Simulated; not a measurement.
# Hg2In4S8, PBE: a self-consistent calculation at fixed positions

Program: an electronic-structure code (development build), plane waves with its own PAW datasets. The cell is a slab in vacuum. It was generated, and needn't be a real material.

## Input

Lengths are in Å, energies in eV and positions fractional. Keys for the starting density, mixing and convergence are left out.

```yaml
crystal:
  lattice:
    - [13.762158, 0.0, 0.0]
    - [2.308071, 7.207504, 0.0]
    - [0.0, 0.0, 17.00842918]
  atoms:
    - { symbol: Hg, position: [0.324525, 0.211507, 0.54158556] }
    - { symbol: Hg, position: [0.688454, 0.031067, 0.58630719] }
    - { symbol: In, position: [0.7856, 0.480596, 0.46881483] }
    - { symbol: In, position: [0.002386, 0.116327, 0.56141523] }
    - { symbol: In, position: [0.001111, 0.622976, 0.56927974] }
    - { symbol: In, position: [0.502723, 0.620366, 0.57247244] }
    - { symbol: S, position: [0.436946, 0.644005, 0.42530814] }
    - { symbol: S, position: [0.917985, 0.617041, 0.4280494] }
    - { symbol: S, position: [0.636302, 0.766989, 0.51364896] }
    - { symbol: S, position: [0.421179, 0.162466, 0.41369281] }
    - { symbol: S, position: [0.636122, 0.328681, 0.51448288] }
    - { symbol: S, position: [0.127476, 0.309543, 0.51644175] }
    - { symbol: S, position: [0.13612, 0.799879, 0.53056464] }
    - { symbol: S, position: [0.927935, 0.175101, 0.43121161] }
kpoints:
  mp_grid: { grid: [2, 3, 1], shift: [0.0, 0.5, 0.0] }
magnetization:
  spin_polarized: false
scf:
  occupations: { method: fermi_dirac }
hamiltonian:
  pseudopotentials: { kind: paw }
  xc: pbe
basis:
  ecutwfc: 420
```

## Result

- Free energy: -57228.3790 eV per cell, -4087.7414 eV per atom (its zero depends on the PAW datasets)
- Energy extrapolated to zero smearing: -57228.1019 eV per cell
- Valence electrons: 140
- k-points at the start of the run: 4
- Spin: not polarised

Electrons near each atom are the smooth valence density's integral over a sphere (radii in Å: Hg 1.40, In 1.40, S 1.32). The spheres may overlap, only waves up to 11 Å⁻¹ are summed, and the values aren't ionic charges.

| Atom | Electrons |
|---|---|
| Hg 1 | 18.44 |
| Hg 2 | 18.48 |
| In 3 | 11.35 |
| In 4 | 11.37 |
| In 5 | 11.29 |
| In 6 | 11.33 |
| S 7 | 4.88 |
| S 8 | 5.11 |
| S 9 | 5.16 |
| S 10 | 4.89 |
| S 11 | 5.18 |
| S 12 | 5.12 |
| S 13 | 5.06 |
| S 14 | 5.13 |

Long-wave Fourier components of the smooth valence density, as its integral over the cell times exp(-iG·r), in electrons:

| h k l | d, Å | Re | Im |
|---|---|---|---|
| 0 0 1 | 17.008 | -127 | 20.2 |
| 1 0 0 | 13.107 | -0.78 | 13.2 |
| 1 0 1 | 10.382 | -1.96 | -12.0 |
| 1 0 -1 | 10.382 | 2.16 | -9.99 |
| 0 0 2 | 8.504 | 93.2 | -35.2 |
| 1 1 0 | 7.330 | -13.9 | -0.89 |
| 0 1 0 | 7.207 | -1.39 | -14.9 |
| 1 0 2 | 7.134 | 3.22 | 7.11 |
| 1 0 -2 | 7.134 | -0.21 | 3.53 |
| 1 1 1 | 6.731 | 3.24 | 1.10 |
| 1 1 -1 | 6.731 | 22.9 | 4.00 |
| 0 1 1 | 6.636 | 3.35 | 23.4 |
| 0 1 -1 | 6.636 | 1.89 | 5.38 |
| 2 0 0 | 6.553 | 10.0 | 1.68 |

This state isn't known to be the ground state.
